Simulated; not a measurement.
# F3TiBa, r2SCAN: a self-consistent calculation at fixed positions

Program: an electronic-structure code (development build), plane waves with its own PAW datasets. The cell is a known structure type with other elements put in, at an estimated volume. It was generated, and needn't be a real material.

## Input

Lengths are in Å, energies in eV and positions fractional. Keys for the starting density, mixing and convergence are left out.

```yaml
crystal:
  lattice:
    - [4.22864964, 0.0, 0.0]
    - [0.0, 4.22864964, 0.0]
    - [0.0, 0.0, 4.22864964]
  atoms:
    - { symbol: F, position: [0.0, 0.0, 0.5] }
    - { symbol: F, position: [0.5, 0.0, 0.0] }
    - { symbol: F, position: [0.0, 0.5, 0.0] }
    - { symbol: Ti, position: [0.5, 0.5, 0.5] }
    - { symbol: Ba, position: [0.0, 0.0, 0.0] }
kpoints:
  mp_grid: { grid: [4, 4, 4], shift: [0.5, 0.5, 0.5] }
magnetization:
  spin_polarized: false
scf:
  occupations: { method: cold, width: 0.1715 }
  lower_state_search: "off"
hamiltonian:
  pseudopotentials: { kind: paw }
  xc: r2scan
basis:
  ecutwfc: 500
```

## Result

- Free energy: -10893.6598 eV per cell, -2178.7320 eV per atom (its zero depends on the PAW datasets)
- Energy extrapolated to zero smearing: -10893.6696 eV per cell
- Valence electrons: 43
- k-points at the start of the run: 4
- Spin: not polarised

Electrons near each atom are the smooth valence density's integral over a sphere (radii in Å: F 0.96, Ti 1.40, Ba 1.40). The spheres may overlap, only waves up to 11 Å⁻¹ are summed, and the values aren't ionic charges.

| Atom | Electrons |
|---|---|
| F 1 | 6.87 |
| F 2 | 6.87 |
| F 3 | 6.87 |
| Ti 4 | 10.38 |
| Ba 5 | 8.30 |

Long-wave Fourier components of the smooth valence density, as its integral over the cell times exp(-iG·r), in electrons:

| h k l | d, Å | Re | Im |
|---|---|---|---|
| 0 0 1 | 4.229 | 3.15 | 0.00 |
| 0 1 0 | 4.229 | 3.15 | 0.00 |
| 1 0 0 | 4.229 | 3.15 | 0.00 |
| 0 1 1 | 2.990 | 5.37 | 0.00 |
| 0 1 -1 | 2.990 | 5.37 | 0.00 |
| 1 0 1 | 2.990 | 5.37 | 0.00 |
| 1 0 -1 | 2.990 | 5.37 | 0.00 |
| 1 1 0 | 2.990 | 5.37 | 0.00 |
| 1 -1 0 | 2.990 | 5.37 | 0.00 |
| 1 1 1 | 2.441 | -18.5 | 0.00 |
| 1 1 -1 | 2.441 | -18.5 | 0.00 |
| 1 -1 1 | 2.441 | -18.5 | 0.00 |
| 1 -1 -1 | 2.441 | -18.5 | 0.00 |
| 0 0 2 | 2.114 | 19.8 | 0.00 |

This state isn't known to be the ground state.
